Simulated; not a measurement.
# Ca2Mo2O8, r2SCAN: a self-consistent calculation at fixed positions

Program: an electronic-structure code (development build), plane waves with its own PAW datasets. The cell is strained, with displaced atoms. It was generated, and needn't be a real material.

## Input

Lengths are in Å, energies in eV and positions fractional. Keys for the starting density, mixing and convergence are left out.

```yaml
crystal:
  lattice:
    - [-2.49527189, 5.40044201, 2.44639465]
    - [2.47846106, -5.41807222, 2.55007719]
    - [2.42760955, 5.38643995, -2.48469391]
  atoms:
    - { symbol: Ca, position: [0.61338247, 0.25210736, 0.86446777] }
    - { symbol: Ca, position: [0.38485834, 0.75347194, 0.14073277] }
    - { symbol: Mo, position: [0.12874799, 0.25161605, 0.37085877] }
    - { symbol: Mo, position: [0.87536337, 0.7476453, 0.62547527] }
    - { symbol: O, position: [0.17504575, 0.1154255, 0.86834078] }
    - { symbol: O, position: [0.75140218, 0.37801106, 0.55252197] }
    - { symbol: O, position: [0.82227436, 0.88390493, 0.1414853] }
    - { symbol: O, position: [0.24533669, 0.60773291, 0.43613928] }
    - { symbol: O, position: [0.03897783, 0.33015354, 0.7251856] }
    - { symbol: O, position: [0.39184723, 0.17691135, 0.22361668] }
    - { symbol: O, position: [0.96568783, 0.679579, 0.28662209] }
    - { symbol: O, position: [0.61355261, 0.83617741, 0.79263125] }
kpoints:
  mp_grid: { grid: [4, 5, 4], shift: [0.5, 0.5, 0.5] }
magnetization:
  spin_polarized: false
scf:
  occupations: { method: fermi_dirac }
  lower_state_search: "off"
hamiltonian:
  pseudopotentials: { kind: paw }
  xc: r2scan
basis:
  ecutwfc: 500
```

## Result

- Free energy: -18134.8117 eV per cell, -1511.2343 eV per atom (its zero depends on the PAW datasets)
- Energy extrapolated to zero smearing: -18134.8117 eV per cell
- Valence electrons: 96
- k-points at the start of the run: 40
- Spin: not polarised

Electrons near each atom are the smooth valence density's integral over a sphere (radii in Å: Ca 1.40, Mo 1.40, O 0.95). The spheres may overlap, only waves up to 11 Å⁻¹ are summed, and the values aren't ionic charges.

| Atom | Electrons |
|---|---|
| Ca 1 | 8.70 |
| Ca 2 | 8.74 |
| Mo 3 | 15.54 |
| Mo 4 | 15.40 |
| O 5 | 6.07 |
| O 6 | 6.05 |
| O 7 | 6.09 |
| O 8 | 6.10 |
| O 9 | 5.78 |
| O 10 | 5.84 |
| O 11 | 5.83 |
| O 12 | 5.80 |

Long-wave Fourier components of the smooth valence density, as its integral over the cell times exp(-iG·r), in electrons:

| h k l | d, Å | Re | Im |
|---|---|---|---|
| 1 -1 1 | 5.393 | 1.93 | 0.28 |
| 0 1 -1 | 4.545 | 10.3 | 0.00 |
| 1 0 0 | 4.521 | 10.4 | -0.21 |
| 1 -1 0 | 4.487 | 6.75 | -0.09 |
| 0 0 1 | 4.444 | -7.28 | -0.90 |
| 0 1 0 | 3.518 | 0.04 | -0.39 |
| 1 0 -1 | 3.483 | 0.66 | -0.19 |
| 1 -2 1 | 2.966 | 26.8 | 0.53 |
| 2 -1 0 | 2.932 | 25.7 | -0.30 |
| 1 -2 2 | 2.928 | -5.81 | 0.39 |
| 1 0 1 | 2.928 | -27.1 | 0.27 |
| 0 1 -2 | 2.921 | -27.1 | -0.01 |
| 2 -2 1 | 2.918 | 8.17 | -0.60 |
| 2 -1 1 | 2.909 | -5.71 | 0.23 |

This state isn't known to be the ground state.
